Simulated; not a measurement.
# Sm2Fe2Si4, PBE +U: a self-consistent calculation at fixed positions

Program: an electronic-structure code (development build), plane waves with its own PAW datasets. The cell is a known structure type with other elements put in, at an estimated volume. It was generated, and needn't be a real material.

## Input

Lengths are in Å, energies in eV and positions fractional. Keys for the starting density, mixing and convergence are left out.

```yaml
crystal:
  lattice:
    - [4.06803667, 0.0, 0.0]
    - [2.03401883, -8.4397777, 0.0]
    - [0.0, 0.0, -3.99211057]
  atoms:
    - { symbol: Sm, position: [0.1035, 0.793, 0.75], spin: 5.0 }
    - { symbol: Sm, position: [0.8965, 0.207, 0.25], spin: -5.0 }
    - { symbol: Fe, position: [0.7503, 0.4994, 0.75], spin: 4.0 }
    - { symbol: Fe, position: [0.2497, 0.5006, 0.25], spin: -4.0 }
    - { symbol: Si, position: [0.461, 0.078, 0.75] }
    - { symbol: Si, position: [0.539, 0.922, 0.25] }
    - { symbol: Si, position: [0.319, 0.362, 0.75] }
    - { symbol: Si, position: [0.681, 0.638, 0.25] }
kpoints:
  mp_grid: { grid: [5, 2, 5], shift: [0.0, 0.0, 0.0] }
magnetization:
  spin_polarized: true
scf:
  occupations: { method: methfessel_paxton, width: 0.0119 }
hamiltonian:
  pseudopotentials: { kind: paw }
  xc: pbe
  hubbard:
    projectors: all-electron-ortho-atomic
    sites: [{ species: Fe, l: d, u_eff: 1.79 }]
basis:
  ecutwfc: 420
```

## Result

- Free energy: -27994.4182 eV per cell, -3499.3023 eV per atom (its zero depends on the PAW datasets)
- Energy extrapolated to zero smearing: -27994.4183 eV per cell
- Valence electrons: 80
- k-points at the start of the run: 18
- Spin: collinear
- Total spin moment of the cell: about 0.0 μB

Electrons near each atom are the smooth valence density's integral over a sphere (radii in Å: Sm 1.40, Fe 1.40, Si 1.40). The spheres may overlap, only waves up to 11 Å⁻¹ are summed, and the values aren't ionic charges. The spin moments are the program's own, from other spheres that don't overlap.

| Atom | Electrons | Spin moment, μB |
|---|---|---|
| Sm 1 | 13.82 | 5.46 |
| Sm 2 | 13.82 | -5.46 |
| Fe 3 | 15.97 | 2.12 |
| Fe 4 | 15.97 | -2.12 |
| Si 5 | 3.56 | 0.01 |
| Si 6 | 3.56 | -0.01 |
| Si 7 | 3.84 | 0.00 |
| Si 8 | 3.84 | 0.00 |

Long-wave Fourier components of the smooth valence density, as its integral over the cell times exp(-iG·r), in electrons:

| h k l | d, Å | Re | Im |
|---|---|---|---|
| 0 1 0 | 8.440 | -21.1 | 0.00 |
| 0 2 0 | 4.220 | 8.93 | 0.00 |
| 1 0 0 | 3.955 | 12.1 | 0.00 |
| 1 1 0 | 3.955 | 12.1 | 0.00 |
| 0 1 1 | 3.609 | -15.4 | 0.00 |
| 0 1 -1 | 3.609 | 15.4 | 0.00 |
| 1 2 0 | 3.297 | -6.51 | 0.00 |
| 1 -1 0 | 3.297 | -6.52 | 0.00 |
| 0 2 1 | 2.900 | -9.16 | 0.00 |
| 0 2 -1 | 2.900 | 9.16 | 0.00 |
| 0 3 0 | 2.813 | -32.1 | 0.00 |
| 1 0 1 | 2.810 | -10.1 | 0.00 |
| 1 0 -1 | 2.810 | 10.1 | 0.00 |
| 1 1 1 | 2.810 | 10.1 | 0.00 |

This state isn't known to be the ground state. An open f shell has many self-consistent states, and a run often ends in a higher one.
